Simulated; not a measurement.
# H4O4Pb4Br4, PBE: a self-consistent calculation at fixed positions

Program: an electronic-structure code (development build), plane waves with its own PAW datasets. The cell is disordered. It was generated, and needn't be a real material.

## Input

Lengths are in Å, energies in eV and positions fractional. Keys for the starting density, mixing and convergence are left out.

```yaml
crystal:
  lattice:
    - [7.107981, -0.398498, -0.631355]
    - [0.66983, 6.931174, 0.606271]
    - [-1.241125, -0.812392, 6.572007]
  atoms:
    - { symbol: H, position: [0.869636, 0.317669, 0.361008] }
    - { symbol: H, position: [0.506644, 0.838199, 0.880543] }
    - { symbol: H, position: [0.489418, 0.735999, 0.106902] }
    - { symbol: H, position: [0.139922, 0.379985, 0.524369] }
    - { symbol: O, position: [0.069229, 0.626976, 0.4068] }
    - { symbol: O, position: [0.3915, 0.476842, 0.047557] }
    - { symbol: O, position: [0.231687, 0.782194, 0.978925] }
    - { symbol: O, position: [0.374498, 0.844721, 0.316084] }
    - { symbol: Pb, position: [0.851919, 0.892777, 0.871816] }
    - { symbol: Pb, position: [0.170204, 0.982046, 0.600476] }
    - { symbol: Pb, position: [0.155292, 0.226546, 0.175718] }
    - { symbol: Pb, position: [0.890369, 0.419922, 0.730146] }
    - { symbol: Br, position: [0.537948, 0.213952, 0.849059] }
    - { symbol: Br, position: [0.65806, 0.088669, 0.418476] }
    - { symbol: Br, position: [0.758938, 0.553688, 0.130198] }
    - { symbol: Br, position: [0.416546, 0.580958, 0.639812] }
kpoints:
  mp_grid: { grid: [3, 3, 3], shift: [0.5, 0.0, 0.0] }
magnetization:
  spin_polarized: false
scf:
  occupations: { method: fermi_dirac }
  lower_state_search: "off"
hamiltonian:
  pseudopotentials: { kind: paw }
  xc: pbe
basis:
  ecutwfc: 420
```

## Result

- Free energy: -61072.6047 eV per cell, -3817.0378 eV per atom (its zero depends on the PAW datasets)
- Energy extrapolated to zero smearing: -61072.4299 eV per cell
- Valence electrons: 112
- k-points at the start of the run: 14
- Spin: not polarised

Electrons near each atom are the smooth valence density's integral over a sphere (radii in Å: H 0.66, O 0.95, Pb 1.40, Br 1.40). The spheres may overlap, only waves up to 11 Å⁻¹ are summed, and the values aren't ionic charges.

| Atom | Electrons |
|---|---|
| H 1 | 0.48 |
| H 2 | 0.46 |
| H 3 | 0.37 |
| H 4 | 0.47 |
| O 5 | 5.28 |
| O 6 | 5.26 |
| O 7 | 5.25 |
| O 8 | 5.23 |
| Pb 9 | 11.82 |
| Pb 10 | 11.75 |
| Pb 11 | 11.76 |
| Pb 12 | 11.79 |
| Br 13 | 5.96 |
| Br 14 | 5.89 |
| Br 15 | 5.88 |
| Br 16 | 5.85 |

Long-wave Fourier components of the smooth valence density, as its integral over the cell times exp(-iG·r), in electrons:

| h k l | d, Å | Re | Im |
|---|---|---|---|
| 0 1 0 | 6.979 | 2.22 | 0.94 |
| 1 0 0 | 6.895 | 12.0 | -9.83 |
| 0 0 1 | 6.494 | 4.93 | 8.96 |
| 1 0 -1 | 5.499 | 9.96 | 0.06 |
| 1 1 0 | 4.953 | 4.61 | -8.23 |
| 0 1 -1 | 4.866 | -2.48 | -1.89 |
| 1 -1 0 | 4.858 | -1.56 | -4.52 |
| 0 1 1 | 4.649 | -7.97 | 2.26 |
| 1 1 -1 | 4.438 | 3.37 | -1.99 |
| 1 -1 -1 | 4.210 | 7.87 | 5.43 |
| 1 0 1 | 4.210 | -16.1 | 10.6 |
| 1 -1 1 | 3.634 | 21.9 | 3.03 |
| 1 1 1 | 3.576 | -4.93 | 15.5 |
| 0 2 0 | 3.489 | 6.47 | 9.28 |

This state isn't known to be the ground state.
